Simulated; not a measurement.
# InRb2Cl6Cd, PBE: a self-consistent calculation at fixed positions

Program: an electronic-structure code (development build), plane waves with its own PAW datasets. The cell is a known structure type with other elements put in, at an estimated volume. It was generated, and needn't be a real material.

## Input

Lengths are in Å, energies in eV and positions fractional. Keys for the starting density, mixing and convergence are left out.

```yaml
crystal:
  lattice:
    - [0.0, 5.256792, 5.256792]
    - [5.256792, 0.0, 5.256792]
    - [5.256792, 5.256792, 0.0]
  atoms:
    - { symbol: In, position: [0.5, 0.5, 0.5] }
    - { symbol: Rb, position: [0.25, 0.25, 0.25] }
    - { symbol: Rb, position: [0.75, 0.75, 0.75] }
    - { symbol: Cl, position: [0.73859, 0.26141, 0.26141] }
    - { symbol: Cl, position: [0.26141, 0.73859, 0.26141] }
    - { symbol: Cl, position: [0.26141, 0.73859, 0.73859] }
    - { symbol: Cl, position: [0.73859, 0.26141, 0.73859] }
    - { symbol: Cl, position: [0.26141, 0.26141, 0.73859] }
    - { symbol: Cl, position: [0.73859, 0.73859, 0.26141] }
    - { symbol: Cd, position: [0.0, 0.0, 0.0] }
kpoints:
  mp_grid: { grid: [3, 3, 3], shift: [0.0, 0.0, 0.0] }
magnetization:
  spin_polarized: false
scf:
  occupations: { method: cold, width: 0.0505 }
  lower_state_search: "off"
hamiltonian:
  pseudopotentials: { kind: paw }
  xc: pbe
basis:
  ecutwfc: 420
```

## Result

- Free energy: -26877.7140 eV per cell, -2687.7714 eV per atom (its zero depends on the PAW datasets)
- Energy extrapolated to zero smearing: -26877.7134 eV per cell
- Valence electrons: 93
- k-points at the start of the run: 4
- Spin: not polarised

Electrons near each atom are the smooth valence density's integral over a sphere (radii in Å: In 1.40, Rb 1.40, Cl 1.28, Cd 1.40). The spheres may overlap, only waves up to 11 Å⁻¹ are summed, and the values aren't ionic charges.

| Atom | Electrons |
|---|---|
| In 1 | 11.52 |
| Rb 2 | 7.42 |
| Rb 3 | 7.42 |
| Cl 4 | 6.24 |
| Cl 5 | 6.24 |
| Cl 6 | 6.24 |
| Cl 7 | 6.24 |
| Cl 8 | 6.24 |
| Cl 9 | 6.24 |
| Cd 10 | 18.57 |

Long-wave Fourier components of the smooth valence density, as its integral over the cell times exp(-iG·r), in electrons:

| h k l | d, Å | Re | Im |
|---|---|---|---|
| 0 0 1 | 6.070 | 4.25 | 0.00 |
| 0 1 0 | 6.070 | 4.25 | 0.00 |
| 1 0 0 | 6.070 | 4.25 | 0.00 |
| 1 1 1 | 6.070 | 4.25 | 0.00 |
| 0 1 1 | 5.257 | 25.8 | 0.00 |
| 1 0 1 | 5.257 | 25.8 | 0.00 |
| 1 1 0 | 5.257 | 25.8 | 0.00 |
| 0 1 -1 | 3.717 | 25.4 | 0.00 |
| 1 0 -1 | 3.717 | 25.4 | 0.00 |
| 1 1 2 | 3.717 | 25.4 | 0.00 |
| 1 2 1 | 3.717 | 25.4 | 0.00 |
| 1 -1 0 | 3.717 | 25.4 | 0.00 |
| 2 1 1 | 3.717 | 25.4 | 0.00 |
| 0 1 2 | 3.170 | 6.62 | 0.00 |

This state isn't known to be the ground state.
